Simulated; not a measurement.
# KO3AsGa2Mn6C2, PBEsol: a self-consistent calculation at fixed positions

Program: an electronic-structure code (development build), plane waves with its own PAW datasets. The cell is a stack of two films. It was generated, and needn't be a real material.

## Input

Lengths are in Å, energies in eV and positions fractional. Keys for the starting density, mixing and convergence are left out.

```yaml
crystal:
  lattice:
    - [3.958621, -0.032244, 0.03977]
    - [0.032244, -3.968563, 0.01786]
    - [0.124305, -0.055822, 12.557627]
  atoms:
    - { symbol: K, position: [0.877269, 0.419695, 0.245281] }
    - { symbol: O, position: [0.909025, 0.890757, 0.072853] }
    - { symbol: O, position: [0.378324, 0.883665, 0.254159] }
    - { symbol: O, position: [0.369694, 0.372932, 0.080188] }
    - { symbol: As, position: [0.357906, 0.879443, 0.081234] }
    - { symbol: Ga, position: [0.896462, 0.322183, 0.596021] }
    - { symbol: Ga, position: [0.844598, 0.336965, 0.900806] }
    - { symbol: Mn, position: [0.845934, 0.79455, 0.443467] }
    - { symbol: Mn, position: [0.874457, 0.811413, 0.75245] }
    - { symbol: Mn, position: [0.34971, 0.799518, 0.597507] }
    - { symbol: Mn, position: [0.36932, 0.839415, 0.888004] }
    - { symbol: Mn, position: [0.330696, 0.294202, 0.438921] }
    - { symbol: Mn, position: [0.332381, 0.374132, 0.740811] }
    - { symbol: C, position: [0.33228, 0.806252, 0.450457] }
    - { symbol: C, position: [0.36318, 0.802657, 0.741911] }
kpoints:
  mp_grid: { grid: [5, 5, 2], shift: [0.5, 0.0, 0.5] }
magnetization:
  spin_polarized: false
scf:
  occupations: { method: fermi_dirac }
  lower_state_search: "off"
hamiltonian:
  pseudopotentials: { kind: paw }
  xc: pbesol
basis:
  ecutwfc: 420
```

## Result

- Free energy: -39194.8556 eV per cell, -2612.9904 eV per atom (its zero depends on the PAW datasets)
- Energy extrapolated to zero smearing: -39194.5032 eV per cell
- Valence electrons: 166
- k-points at the start of the run: 25
- Spin: not polarised

Electrons near each atom are the smooth valence density's integral over a sphere (radii in Å: K 1.40, O 0.95, As 1.40, Ga 1.40, Mn 1.40, C 1.06). The spheres may overlap, only waves up to 11 Å⁻¹ are summed, and the values aren't ionic charges.

| Atom | Electrons |
|---|---|
| K 1 | 7.93 |
| O 2 | 5.63 |
| O 3 | 5.40 |
| O 4 | 5.58 |
| As 5 | 14.70 |
| Ga 6 | 12.11 |
| Ga 7 | 11.80 |
| Mn 8 | 14.73 |
| Mn 9 | 15.00 |
| Mn 10 | 15.36 |
| Mn 11 | 14.83 |
| Mn 12 | 14.70 |
| Mn 13 | 15.26 |
| C 14 | 4.04 |
| C 15 | 4.50 |

Long-wave Fourier components of the smooth valence density, as its integral over the cell times exp(-iG·r), in electrons:

| h k l | d, Å | Re | Im |
|---|---|---|---|
| 0 0 1 | 12.555 | -9.47 | 26.7 |
| 0 0 2 | 6.278 | 7.13 | -1.21 |
| 0 0 3 | 4.185 | -12.9 | -19.3 |
| 0 1 0 | 3.968 | 5.21 | 19.4 |
| 1 0 0 | 3.958 | -6.63 | -20.0 |
| 1 0 1 | 3.796 | -5.34 | 0.60 |
| 0 1 1 | 3.793 | 4.41 | -2.05 |
| 0 1 -1 | 3.774 | 11.6 | 8.07 |
| 1 0 -1 | 3.753 | -8.11 | -3.61 |
| 1 0 2 | 3.378 | -12.7 | -1.09 |
| 0 1 2 | 3.367 | 12.2 | -2.69 |
| 0 1 -2 | 3.341 | 4.74 | 3.05 |
| 1 0 -2 | 3.318 | 6.31 | -5.07 |
| 0 0 4 | 3.139 | -4.15 | 4.30 |

This state isn't known to be the ground state.
